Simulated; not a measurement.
# Sb4Ru4Ho2, PBE: a self-consistent calculation at fixed positions

Program: an electronic-structure code (development build), plane waves with its own PAW datasets. The cell is a known structure type with other elements put in, at an estimated volume. It was generated, and needn't be a real material.

## Input

Lengths are in Å, energies in eV and positions fractional. Keys for the starting density, mixing and convergence are left out.

```yaml
crystal:
  lattice:
    - [0.0, 4.27791145, 0.0]
    - [8.5558229, 0.0, 0.0]
    - [2.13895523, 2.13895523, -4.92346308]
  atoms:
    - { symbol: Sb, position: [0.375, 0.1875, 0.25] }
    - { symbol: Sb, position: [0.375, 0.6875, 0.25] }
    - { symbol: Sb, position: [0.625, 0.3125, 0.75] }
    - { symbol: Sb, position: [0.625, 0.8125, 0.75] }
    - { symbol: Ru, position: [0.75, 0.125, 0.5], spin: 2.0 }
    - { symbol: Ru, position: [0.75, 0.625, 0.5], spin: 2.0 }
    - { symbol: Ru, position: [0.25, 0.375, 0.5], spin: 2.0 }
    - { symbol: Ru, position: [0.25, 0.875, 0.5], spin: 2.0 }
    - { symbol: Ho, position: [0.0, 0.0, 0.0], spin: 4.0 }
    - { symbol: Ho, position: [0.0, 0.5, 0.0], spin: 4.0 }
kpoints:
  mp_grid: { grid: [5, 3, 4], shift: [0.0, 0.5, 0.5] }
magnetization:
  spin_polarized: true
scf:
  occupations: { method: fermi_dirac }
hamiltonian:
  pseudopotentials: { kind: paw }
  xc: pbe
basis:
  ecutwfc: 420
```

## Result

- Free energy: -72091.7824 eV per cell, -7209.1782 eV per atom (its zero depends on the PAW datasets)
- Energy extrapolated to zero smearing: -72091.6511 eV per cell
- Valence electrons: 166
- k-points at the start of the run: 30 (the crystal's symmetry wasn't imposed)
- Spin: collinear
- Total spin moment of the cell: about 7.1 μB

Electrons near each atom are the smooth valence density's integral over a sphere (radii in Å: Sb 1.40, Ru 1.40, Ho 1.40). The spheres may overlap, only waves up to 11 Å⁻¹ are summed, and the values aren't ionic charges. The spin moments are the program's own, from other spheres that don't overlap.

| Atom | Electrons | Spin moment, μB |
|---|---|---|
| Sb 1 | 13.87 | 0.00 |
| Sb 2 | 13.87 | 0.00 |
| Sb 3 | 13.87 | 0.00 |
| Sb 4 | 13.87 | 0.00 |
| Ru 5 | 15.64 | 0.01 |
| Ru 6 | 15.64 | 0.01 |
| Ru 7 | 15.64 | 0.01 |
| Ru 8 | 15.64 | 0.01 |
| Ho 9 | 18.92 | 3.54 |
| Ho 10 | 18.92 | 3.54 |

Long-wave Fourier components of the smooth valence density, as its integral over the cell times exp(-iG·r), in electrons:

| h k l | d, Å | Re | Im |
|---|---|---|---|
| 0 0 1 | 4.923 | -18.1 | 0.00 |
| 0 2 0 | 3.924 | 1.32 | 0.00 |
| 1 0 0 | 3.924 | 1.32 | 0.00 |
| 0 2 1 | 3.924 | 1.32 | 0.00 |
| 1 0 1 | 3.924 | 1.31 | 0.00 |
| 1 -2 0 | 3.025 | 23.6 | 0.00 |
| 1 2 1 | 3.025 | 23.6 | 0.00 |
| 0 2 -1 | 2.604 | 46.4 | 0.00 |
| 1 0 -1 | 2.604 | 46.4 | 0.00 |
| 0 2 2 | 2.604 | 46.4 | 0.00 |
| 1 0 2 | 2.604 | 46.4 | 0.00 |
| 1 2 0 | 2.577 | 57.2 | 0.00 |
| 1 -2 1 | 2.577 | 57.2 | 0.00 |
| 1 -2 -1 | 2.577 | 57.2 | 0.00 |

This state isn't known to be the ground state. An open f shell has many self-consistent states, and a run often ends in a higher one.
